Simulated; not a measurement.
# Cu3Te, r2SCAN: a self-consistent calculation at fixed positions

Program: an electronic-structure code (development build), plane waves with its own PAW datasets. The cell is a known structure type with other elements put in, then strained and with its atoms displaced. It was generated, and needn't be a real material.

## Input

Lengths are in Å, energies in eV and positions fractional. Keys for the starting density, mixing and convergence are left out.

```yaml
crystal:
  lattice:
    - [4.02347, 0.077655, -0.0126]
    - [0.077655, 4.097248, -0.010922]
    - [-0.01247, -0.010809, 4.162614]
  atoms:
    - { symbol: Cu, position: [0.021297, 0.543152, 0.582932] }
    - { symbol: Cu, position: [0.522321, 0.014817, 0.536254] }
    - { symbol: Cu, position: [0.504488, 0.617132, 0.023863] }
    - { symbol: Te, position: [0.007105, 0.945881, 0.985367] }
kpoints:
  mp_grid: { grid: [5, 5, 4], shift: [0.0, 0.5, 0.5] }
magnetization:
  spin_polarized: false
scf:
  occupations: { method: fermi_dirac, width: 0.02 }
  lower_state_search: "off"
hamiltonian:
  pseudopotentials: { kind: paw }
  xc: r2scan
basis:
  ecutwfc: 500
```

## Result

- Free energy: -26886.8438 eV per cell, -6721.7110 eV per atom (its zero depends on the PAW datasets)
- Energy extrapolated to zero smearing: -26886.8430 eV per cell
- Valence electrons: 73
- k-points at the start of the run: 50
- Spin: not polarised

Electrons near each atom are the smooth valence density's integral over a sphere (radii in Å: Cu 1.40, Te 1.40). The spheres may overlap, only waves up to 11 Å⁻¹ are summed, and the values aren't ionic charges.

| Atom | Electrons |
|---|---|
| Cu 1 | 18.48 |
| Cu 2 | 18.32 |
| Cu 3 | 18.64 |
| Te 4 | 14.31 |

Long-wave Fourier components of the smooth valence density, as its integral over the cell times exp(-iG·r), in electrons:

| h k l | d, Å | Re | Im |
|---|---|---|---|
| 0 0 1 | 4.162 | -2.25 | 10.5 |
| 0 1 0 | 4.095 | -0.56 | 17.7 |
| 1 0 0 | 4.021 | -4.67 | 0.04 |
| 0 1 -1 | 2.927 | -3.39 | 11.9 |
| 1 1 0 | 2.926 | -8.09 | 1.68 |
| 0 1 1 | 2.912 | -4.35 | 9.21 |
| 1 0 -1 | 2.901 | -4.16 | -7.18 |
| 1 0 1 | 2.884 | -2.98 | 6.51 |
| 1 -1 0 | 2.816 | -9.20 | 4.67 |
| 1 1 -1 | 2.403 | 43.8 | -4.55 |
| 1 1 1 | 2.385 | 34.0 | -23.6 |
| 1 -1 -1 | 2.333 | 37.2 | 16.5 |
| 1 -1 1 | 2.332 | 41.7 | -3.54 |
| 0 0 2 | 2.081 | 33.9 | -17.7 |

This state isn't known to be the ground state.
